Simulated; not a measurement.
# Sc3Au3Be8Ir2, r2SCAN: a self-consistent calculation at fixed positions

Program: an electronic-structure code (development build), plane waves with its own PAW datasets. The cell is a stack of two films. It was generated, and needn't be a real material.

## Input

Lengths are in Å, energies in eV and positions fractional. Keys for the starting density, mixing and convergence are left out.

```yaml
crystal:
  lattice:
    - [3.39677, 0.004004, -0.006191]
    - [-0.004004, -3.357499, -0.026751]
    - [-0.0322, 0.139139, 17.528018]
  atoms:
    - { symbol: Sc, position: [0.503477, 0.100711, 0.046818] }
    - { symbol: Sc, position: [0.455661, 0.111475, 0.213396] }
    - { symbol: Sc, position: [0.453739, 0.099841, 0.396963] }
    - { symbol: Au, position: [0.94821, 0.596591, 0.132116] }
    - { symbol: Au, position: [0.942849, 0.620871, 0.308001] }
    - { symbol: Au, position: [0.991631, 0.586613, 0.483926] }
    - { symbol: Be, position: [0.877306, 0.009152, 0.941609] }
    - { symbol: Be, position: [0.301802, 0.457551, 0.94327] }
    - { symbol: Be, position: [0.357186, 0.018736, 0.717015] }
    - { symbol: Be, position: [0.874401, 0.46486, 0.730773] }
    - { symbol: Ir, position: [0.269832, 0.028762, 0.576407] }
    - { symbol: Ir, position: [0.822634, 0.492742, 0.868085] }
    - { symbol: Be, position: [0.857152, 0.024801, 0.64618] }
    - { symbol: Be, position: [0.323019, 0.509411, 0.637653] }
    - { symbol: Be, position: [0.31588, 0.517091, 0.809224] }
    - { symbol: Be, position: [0.818307, 0.999658, 0.810499] }
kpoints:
  mp_grid: { grid: [5, 5, 1], shift: [0.5, 0.0, 0.0] }
magnetization:
  spin_polarized: false
scf:
  occupations: { method: fermi_dirac }
  lower_state_search: "off"
hamiltonian:
  pseudopotentials: { kind: paw }
  xc: r2scan
basis:
  ecutwfc: 500
```

## Result

- Free energy: -70553.9981 eV per cell, -4409.6249 eV per atom (its zero depends on the PAW datasets)
- Energy extrapolated to zero smearing: -70553.8695 eV per cell
- Valence electrons: 140
- k-points at the start of the run: 13
- Spin: not polarised

Electrons near each atom are the smooth valence density's integral over a sphere (radii in Å: Sc 1.40, Au 1.40, Be 1.31, Ir 1.40). The spheres may overlap, only waves up to 11 Å⁻¹ are summed, and the values aren't ionic charges.

| Atom | Electrons |
|---|---|
| Sc 1 | 9.82 |
| Sc 2 | 9.67 |
| Sc 3 | 9.61 |
| Au 4 | 18.15 |
| Au 5 | 18.06 |
| Au 6 | 18.18 |
| Be 7 | 2.77 |
| Be 8 | 2.67 |
| Be 9 | 2.37 |
| Be 10 | 2.43 |
| Ir 11 | 16.75 |
| Ir 12 | 17.14 |
| Be 13 | 3.42 |
| Be 14 | 3.35 |
| Be 15 | 3.42 |
| Be 16 | 3.59 |

Long-wave Fourier components of the smooth valence density, as its integral over the cell times exp(-iG·r), in electrons:

| h k l | d, Å | Re | Im |
|---|---|---|---|
| 0 0 1 | 17.526 | -10.0 | -21.4 |
| 0 0 2 | 8.763 | 8.48 | 0.28 |
| 0 0 3 | 5.842 | -21.7 | 7.67 |
| 0 0 4 | 4.382 | -15.6 | -15.5 |
| 0 0 5 | 3.505 | -14.3 | -2.69 |
| 1 0 0 | 3.397 | 21.3 | 4.18 |
| 0 1 0 | 3.357 | -14.5 | 7.13 |
| 1 0 -1 | 3.337 | -9.21 | 23.9 |
| 1 0 1 | 3.332 | -4.60 | 12.3 |
| 0 1 -1 | 3.307 | -15.8 | -9.60 |
| 0 1 1 | 3.288 | 0.20 | -0.79 |
| 1 0 -2 | 3.171 | 15.9 | -13.6 |
| 1 0 2 | 3.163 | -16.4 | -3.90 |
| 0 1 -2 | 3.152 | 6.86 | 14.9 |

This state isn't known to be the ground state.
